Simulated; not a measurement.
# Pt4Pb8, a composed functional: a self-consistent calculation at fixed positions

Program: an electronic-structure code (development build), plane waves with its own PAW datasets. The cell is a slab in vacuum. It was generated, and needn't be a real material.

## Input

Lengths are in Å, energies in eV and positions fractional. Keys for the starting density, mixing and convergence are left out.

```yaml
crystal:
  lattice:
    - [5.909815, 0.0, 0.0]
    - [1.777772, 9.12141, 0.0]
    - [0.0, 0.0, 21.0936694]
  atoms:
    - { symbol: Pt, position: [0.163953, 0.883597, 0.4029645] }
    - { symbol: Pt, position: [0.738896, 0.43989, 0.53421083] }
    - { symbol: Pt, position: [0.456711, 0.651097, 0.46137288] }
    - { symbol: Pt, position: [0.047875, 0.195757, 0.5970355] }
    - { symbol: Pb, position: [0.980761, 0.609095, 0.43275598] }
    - { symbol: Pb, position: [0.550561, 0.152222, 0.56214224] }
    - { symbol: Pb, position: [0.070252, 0.190737, 0.45485427] }
    - { symbol: Pb, position: [0.668591, 0.738992, 0.59327641] }
    - { symbol: Pb, position: [0.638713, 0.942867, 0.43465806] }
    - { symbol: Pb, position: [0.229159, 0.486654, 0.56253581] }
    - { symbol: Pb, position: [0.51621, 0.341578, 0.40860734] }
    - { symbol: Pb, position: [0.139407, 0.893382, 0.54533525] }
kpoints:
  mp_grid: { grid: [3, 2, 1], shift: [0.0, 0.5, 0.0] }
magnetization:
  spin_polarized: false
scf:
  occupations: { method: cold, width: 0.0171 }
  lower_state_search: "off"
hamiltonian:
  pseudopotentials: { kind: paw }
  xc: { exchange: { pbe: 0.24, rpbe: 0.76 }, correlation: pbe }
efield:
  axis: 3
  dipole_correction: true
  amplitude: -0.269
basis:
  ecutwfc: 420
```

## Result

- Free energy: -145475.8607 eV per cell, -12122.9884 eV per atom (its zero depends on the PAW datasets)
- Energy extrapolated to zero smearing: -145475.8610 eV per cell
- Valence electrons: 184
- k-points at the start of the run: 3
- Spin: not polarised

Electrons near each atom are the smooth valence density's integral over a sphere (radii in Å: Pt 1.40, Pb 1.40). The spheres may overlap, only waves up to 11 Å⁻¹ are summed, and the values aren't ionic charges.

| Atom | Electrons |
|---|---|
| Pt 1 | 16.79 |
| Pt 2 | 16.80 |
| Pt 3 | 16.83 |
| Pt 4 | 16.76 |
| Pb 5 | 11.93 |
| Pb 6 | 11.93 |
| Pb 7 | 11.94 |
| Pb 8 | 11.88 |
| Pb 9 | 11.91 |
| Pb 10 | 11.94 |
| Pb 11 | 11.89 |
| Pb 12 | 11.93 |

Long-wave Fourier components of the smooth valence density, as its integral over the cell times exp(-iG·r), in electrons:

| h k l | d, Å | Re | Im |
|---|---|---|---|
| 0 0 1 | 21.094 | -164 | -0.83 |
| 0 0 2 | 10.547 | 112 | 1.47 |
| 0 1 0 | 9.121 | -3.75 | 1.97 |
| 0 1 1 | 8.372 | 16.8 | -5.02 |
| 0 1 -1 | 8.372 | -5.95 | 0.88 |
| 0 0 3 | 7.031 | -46.1 | -1.69 |
| 0 1 2 | 6.899 | -28.9 | 7.37 |
| 0 1 -2 | 6.899 | 9.90 | -2.78 |
| 1 0 0 | 5.801 | 2.11 | -6.84 |
| 1 0 1 | 5.593 | -6.85 | 9.58 |
| 1 0 -1 | 5.593 | 5.23 | 1.04 |
| 0 1 3 | 5.569 | 35.8 | -8.30 |
| 0 1 -3 | 5.569 | -8.41 | 3.48 |
| 1 1 0 | 5.383 | 16.8 | -21.1 |

This state isn't known to be the ground state.
